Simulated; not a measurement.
# Ca2Cd2O8, r2SCAN: a self-consistent calculation at fixed positions

Program: an electronic-structure code (development build), plane waves with its own PAW datasets. The cell is a known structure type with other elements put in, at an estimated volume, with no exact symmetry. It was generated, and needn't be a real material.

## Input

Lengths are in Å, energies in eV and positions fractional. Keys for the starting density, mixing and convergence are left out.

```yaml
crystal:
  lattice:
    - [5.26679966, 0.00285106, -0.001921]
    - [0.00332207, 6.13483713, 0.00670502]
    - [-0.14273645, 0.00572507, 5.30008328]
  atoms:
    - { symbol: Ca, position: [0.990417, 0.166795, 0.248072] }
    - { symbol: Ca, position: [0.007733, 0.815105, 0.745633] }
    - { symbol: Cd, position: [0.49633, 0.306395, 0.760059] }
    - { symbol: Cd, position: [0.496089, 0.697966, 0.241136] }
    - { symbol: O, position: [0.235649, 0.385586, 0.3754] }
    - { symbol: O, position: [0.754954, 0.374523, 0.122059] }
    - { symbol: O, position: [0.760261, 0.625095, 0.618668] }
    - { symbol: O, position: [0.247626, 0.631458, 0.881962] }
    - { symbol: O, position: [0.191744, 0.092619, 0.936922] }
    - { symbol: O, position: [0.78867, 0.091917, 0.535219] }
    - { symbol: O, position: [0.807542, 0.903597, 0.053376] }
    - { symbol: O, position: [0.19046, 0.910396, 0.460043] }
kpoints:
  mp_grid: { grid: [4, 3, 4], shift: [0.0, 0.0, 0.0] }
magnetization:
  spin_polarized: false
scf:
  occupations: { method: fermi_dirac }
  lower_state_search: "off"
hamiltonian:
  pseudopotentials: { kind: paw }
  xc: r2scan
basis:
  ecutwfc: 500
```

## Result

- Free energy: -24706.4156 eV per cell, -2058.8680 eV per atom (its zero depends on the PAW datasets)
- Energy extrapolated to zero smearing: -24706.0600 eV per cell
- Valence electrons: 108
- k-points at the start of the run: 26
- Spin: not polarised

Electrons near each atom are the smooth valence density's integral over a sphere (radii in Å: Ca 1.40, Cd 1.40, O 0.95). The spheres may overlap, only waves up to 11 Å⁻¹ are summed, and the values aren't ionic charges.

| Atom | Electrons |
|---|---|
| Ca 1 | 9.87 |
| Ca 2 | 10.13 |
| Cd 3 | 18.43 |
| Cd 4 | 18.43 |
| O 5 | 5.40 |
| O 6 | 5.46 |
| O 7 | 5.45 |
| O 8 | 5.50 |
| O 9 | 5.45 |
| O 10 | 5.44 |
| O 11 | 5.45 |
| O 12 | 5.48 |

Long-wave Fourier components of the smooth valence density, as its integral over the cell times exp(-iG·r), in electrons:

| h k l | d, Å | Re | Im |
|---|---|---|---|
| 0 1 0 | 6.135 | -1.54 | 1.07 |
| 0 0 1 | 5.300 | 1.58 | -0.09 |
| 1 0 0 | 5.265 | -9.87 | -0.48 |
| 0 1 1 | 4.015 | 9.38 | -0.78 |
| 0 1 -1 | 4.006 | -11.2 | 0.34 |
| 1 1 0 | 3.998 | 22.5 | 0.93 |
| 1 -1 0 | 3.993 | 20.4 | 0.04 |
| 1 0 -1 | 3.787 | -3.71 | -0.15 |
| 1 0 1 | 3.685 | -0.12 | -0.60 |
| 1 -1 -1 | 3.224 | -37.1 | -0.48 |
| 1 1 -1 | 3.221 | 36.4 | 0.53 |
| 1 1 1 | 3.162 | -33.3 | -1.57 |
| 1 -1 1 | 3.156 | 38.0 | 0.85 |
| 0 2 0 | 3.067 | -20.7 | -0.21 |

This state isn't known to be the ground state.
